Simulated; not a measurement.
# TbO4BrPb2, PBE +U: a self-consistent calculation at fixed positions

Program: an electronic-structure code (development build), plane waves with its own PAW datasets. The cell is a known structure type with other elements put in, then strained and with its atoms displaced. It was generated, and needn't be a real material.

## Input

Lengths are in Å, energies in eV and positions fractional. Keys for the starting density, mixing and convergence are left out.

```yaml
crystal:
  lattice:
    - [3.918552, -0.002525, 0.005611]
    - [-0.002525, 3.909935, -0.002677]
    - [0.013241, -0.006317, 9.228979]
  atoms:
    - { symbol: Tb, position: [0.011021, 0.996711, 0.026452] }
    - { symbol: O, position: [0.504138, 0.057598, 0.850684] }
    - { symbol: O, position: [0.011689, 0.46778, 0.850851] }
    - { symbol: O, position: [0.54385, 0.998525, 0.159499] }
    - { symbol: O, position: [0.994635, 0.556231, 0.165265] }
    - { symbol: Br, position: [0.013876, 0.070767, 0.511754] }
    - { symbol: Pb, position: [0.517963, 0.540124, 0.749095] }
    - { symbol: Pb, position: [0.518659, 0.521913, 0.250554] }
kpoints:
  mp_grid: { grid: [5, 5, 2], shift: [0.0, 0.0, 0.0] }
magnetization:
  spin_polarized: true
  magnetic_field: 182.99
scf:
  occupations: { method: gaussian, width: 0.0717 }
hamiltonian:
  pseudopotentials: { kind: paw }
  xc: pbe
  hubbard:
    projectors: all-electron-ortho-atomic
    sites: [{ species: Tb, l: f, u_eff: 7.2 }]
basis:
  ecutwfc: 420
```

## Result

- Free energy: -38810.1394 eV per cell, -4851.2674 eV per atom (its zero depends on the PAW datasets)
- Energy extrapolated to zero smearing: -38810.1358 eV per cell
- Valence electrons: 78
- k-points at the start of the run: 26
- Spin: collinear
- Total spin moment of the cell: about 6.0 μB

Electrons near each atom are the smooth valence density's integral over a sphere (radii in Å: Tb 1.40, O 0.95, Br 1.40, Pb 1.40). The spheres may overlap, only waves up to 11 Å⁻¹ are summed, and the values aren't ionic charges. The spin moments are the program's own, from other spheres that don't overlap.

| Atom | Electrons | Spin moment, μB |
|---|---|---|
| Tb 1 | 16.81 | 5.85 |
| O 2 | 5.65 | -0.01 |
| O 3 | 5.63 | -0.01 |
| O 4 | 5.78 | -0.01 |
| O 5 | 5.79 | -0.01 |
| Br 6 | 5.97 | 0.00 |
| Pb 7 | 12.06 | 0.00 |
| Pb 8 | 12.30 | 0.00 |

Eigenvalues of the Hubbard occupation matrices (spin up; spin down):

- Tb 1 4f: 1.00 1.00 1.00 1.00 1.00 1.00 1.00; 0.00 0.01 0.01 0.01 0.01 0.02 1.00

Long-wave Fourier components of the smooth valence density, as its integral over the cell times exp(-iG·r), in electrons:

| h k l | d, Å | Re | Im |
|---|---|---|---|
| 0 0 1 | 9.229 | 23.9 | -2.96 |
| 0 0 2 | 4.614 | -9.91 | -4.83 |
| 1 0 0 | 3.918 | -0.38 | 2.12 |
| 0 1 0 | 3.910 | -0.58 | 1.01 |
| 1 0 1 | 3.611 | 10.6 | -1.97 |
| 1 0 -1 | 3.603 | 7.79 | 2.19 |
| 0 1 -1 | 3.602 | 6.87 | 3.13 |
| 0 1 1 | 3.598 | 12.7 | -0.85 |
| 0 0 3 | 3.076 | -10.1 | -2.75 |
| 1 0 2 | 2.991 | 29.3 | -7.35 |
| 0 1 -2 | 2.985 | 24.4 | 0.81 |
| 1 0 -2 | 2.983 | 26.8 | 0.94 |
| 0 1 2 | 2.981 | 31.8 | -8.56 |
| 1 -1 0 | 2.770 | 10.4 | 0.32 |

This state isn't known to be the ground state. An open f shell has many self-consistent states, and a run often ends in a higher one.
